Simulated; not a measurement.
# O8As2Ni2, PBE +U: a self-consistent calculation at fixed positions

Program: an electronic-structure code (development build), plane waves with its own PAW datasets. The cell is a slab in vacuum. It was generated, and needn't be a real material.

## Input

Lengths are in Å, energies in eV and positions fractional. Keys for the starting density, mixing and convergence are left out.

```yaml
crystal:
  lattice:
    - [9.615571, 0.0, 0.0]
    - [0.119772, 4.735439, 0.0]
    - [0.0, 0.0, 18.76531208]
  atoms:
    - { symbol: O, position: [0.229126, 0.211555, 0.45503242] }
    - { symbol: O, position: [0.987758, 0.760996, 0.45857525] }
    - { symbol: As, position: [0.362922, 0.479785, 0.45589368] }
    - { symbol: As, position: [0.85608, 0.518762, 0.45833901] }
    - { symbol: O, position: [0.265983, 0.708127, 0.5325685] }
    - { symbol: O, position: [0.956975, 0.276288, 0.53194847] }
    - { symbol: O, position: [0.462698, 0.259027, 0.54348795] }
    - { symbol: O, position: [0.762783, 0.718264, 0.54377144] }
    - { symbol: O, position: [0.536376, 0.752841, 0.45788642] }
    - { symbol: O, position: [0.70337, 0.229688, 0.45296342] }
    - { symbol: Ni, position: [0.618557, 0.001681, 0.54703658] }
    - { symbol: Ni, position: [0.121176, 0.002749, 0.52973358] }
  symmetry: { detect: false, time_reversal: true }
kpoints:
  mp_grid: { grid: [2, 4, 1], shift: [0.0, 0.5, 0.0] }
magnetization:
  spin_polarized: true
scf:
  occupations: { method: gaussian, width: 0.0119 }
  lower_state_search: "off"
hamiltonian:
  pseudopotentials: { kind: paw }
  xc: pbe
  hubbard:
    projectors: all-electron-ortho-atomic
    sites: [{ species: Ni, l: d, u_eff: 4.41 }]
efield:
  axis: 3
  dipole_correction: true
basis:
  ecutwfc: 420
```

## Result

- Free energy: -25907.8038 eV per cell, -2158.9836 eV per atom (its zero depends on the PAW datasets)
- Energy extrapolated to zero smearing: -25907.8038 eV per cell
- Valence electrons: 114
- k-points at the start of the run: 4
- Spin: collinear
- Total spin moment of the cell: about 4.0 μB

Electrons near each atom are the smooth valence density's integral over a sphere (radii in Å: O 0.95, As 1.40, Ni 1.38). The spheres may overlap, only waves up to 11 Å⁻¹ are summed, and the values aren't ionic charges. The spin moments are the program's own, from other spheres that don't overlap.

| Atom | Electrons | Spin moment, μB |
|---|---|---|
| O 1 | 5.55 | 0.24 |
| O 2 | 5.59 | 0.13 |
| As 3 | 14.11 | 0.03 |
| As 4 | 14.47 | -0.02 |
| O 5 | 5.46 | 0.41 |
| O 6 | 5.42 | 0.51 |
| O 7 | 5.41 | 0.52 |
| O 8 | 5.46 | 0.44 |
| O 9 | 5.30 | 1.03 |
| O 10 | 5.35 | 0.17 |
| Ni 11 | 17.34 | 1.56 |
| Ni 12 | 17.23 | -1.48 |

Long-wave Fourier components of the smooth valence density, as its integral over the cell times exp(-iG·r), in electrons:

| h k l | d, Å | Re | Im |
|---|---|---|---|
| 0 0 1 | 18.765 | -109 | -0.26 |
| 1 0 0 | 9.613 | -1.62 | 1.92 |
| 0 0 2 | 9.383 | 95.3 | 0.15 |
| 1 0 1 | 8.555 | -0.04 | -2.73 |
| 1 0 -1 | 8.555 | 2.20 | -0.26 |
| 1 0 2 | 6.714 | 2.37 | 2.50 |
| 1 0 -2 | 6.714 | -1.55 | -1.92 |
| 0 0 3 | 6.255 | -74.8 | 0.53 |
| 1 0 3 | 5.243 | -4.82 | -1.25 |
| 1 0 -3 | 5.243 | -0.28 | 4.16 |
| 2 0 0 | 4.806 | -3.49 | -5.92 |
| 0 1 0 | 4.735 | 5.72 | -0.60 |
| 0 0 4 | 4.691 | 50.7 | -1.80 |
| 2 0 1 | 4.656 | 13.4 | 7.40 |

A later search on this cell and these settings reached a state 3.8 meV per atom lower, so the state above isn't the ground state.
